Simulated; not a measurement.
# Ge2Cu2O6, r2SCAN: a self-consistent calculation at fixed positions

Program: an electronic-structure code (development build), plane waves with its own PAW datasets. The cell is a known structure type with other elements put in, then strained and with its atoms displaced. It was generated, and needn't be a real material.

## Input

Lengths are in Å, energies in eV and positions fractional. Keys for the starting density, mixing and convergence are left out.

```yaml
crystal:
  lattice:
    - [2.207904, -1.576815, -3.988793]
    - [0.000348, 2.703398, -3.985971]
    - [3.070135, 1.576221, 3.98793]
  atoms:
    - { symbol: Ge, position: [0.189129, 0.147212, 0.448183] }
    - { symbol: Ge, position: [0.881236, 0.865147, 0.563753] }
    - { symbol: Cu, position: [0.398254, 0.3769, 0.121365] }
    - { symbol: Cu, position: [0.676824, 0.585573, 0.95325] }
    - { symbol: O, position: [0.553426, 0.969652, 0.663522] }
    - { symbol: O, position: [0.221287, 0.51969, 0.717732] }
    - { symbol: O, position: [0.926042, 0.248789, 0.734021] }
    - { symbol: O, position: [0.461075, 0.087083, 0.247553] }
    - { symbol: O, position: [0.83775, 0.485262, 0.299786] }
    - { symbol: O, position: [0.032365, 0.826508, 0.29353] }
kpoints:
  mp_grid: { grid: [5, 5, 4], shift: [0.5, 0.0, 0.0] }
magnetization:
  spin_polarized: false
scf:
  occupations: { method: fermi_dirac, width: 0.0525 }
  lower_state_search: "off"
hamiltonian:
  pseudopotentials: { kind: paw }
  xc: r2scan
basis:
  ecutwfc: 500
```

## Result

- Free energy: -25271.7499 eV per cell, -2527.1750 eV per atom (its zero depends on the PAW datasets)
- Energy extrapolated to zero smearing: -25271.7279 eV per cell
- Valence electrons: 102
- k-points at the start of the run: 51
- Spin: not polarised

Electrons near each atom are the smooth valence density's integral over a sphere (radii in Å: Ge 1.40, Cu 1.40, O 0.95). The spheres may overlap, only waves up to 11 Å⁻¹ are summed, and the values aren't ionic charges.

| Atom | Electrons |
|---|---|
| Ge 1 | 15.92 |
| Ge 2 | 16.05 |
| Cu 3 | 19.40 |
| Cu 4 | 19.53 |
| O 5 | 6.12 |
| O 6 | 5.94 |
| O 7 | 5.94 |
| O 8 | 5.93 |
| O 9 | 5.99 |
| O 10 | 5.95 |

Long-wave Fourier components of the smooth valence density, as the integral over the cell of the density times exp(-iG·r), in electrons:

| h k l | d, Å | Re | Im |
|---|---|---|---|
| 0 0 1 | 4.479 | -0.76 | -6.23 |
| 1 0 0 | 3.989 | -4.64 | 3.16 |
| 1 1 -1 | 3.987 | 0.06 | -6.78 |
| 0 1 0 | 3.979 | -9.89 | -5.70 |
| 1 1 0 | 3.546 | -11.0 | 3.49 |
| 0 1 -1 | 3.545 | -22.7 | -2.96 |
| 1 0 -1 | 3.543 | -13.3 | 0.83 |
| 1 0 1 | 2.620 | -34.6 | 13.3 |
| 1 1 -2 | 2.618 | -34.9 | -10.4 |
| 0 1 1 | 2.614 | -38.5 | 1.36 |
| 2 1 -1 | 2.412 | 34.1 | -9.95 |
| 1 2 -1 | 2.408 | 26.1 | 4.41 |
| 1 -1 0 | 2.408 | 30.0 | -12.2 |
| 0 1 -2 | 2.261 | 3.76 | 7.18 |

This state isn't known to be the ground state.
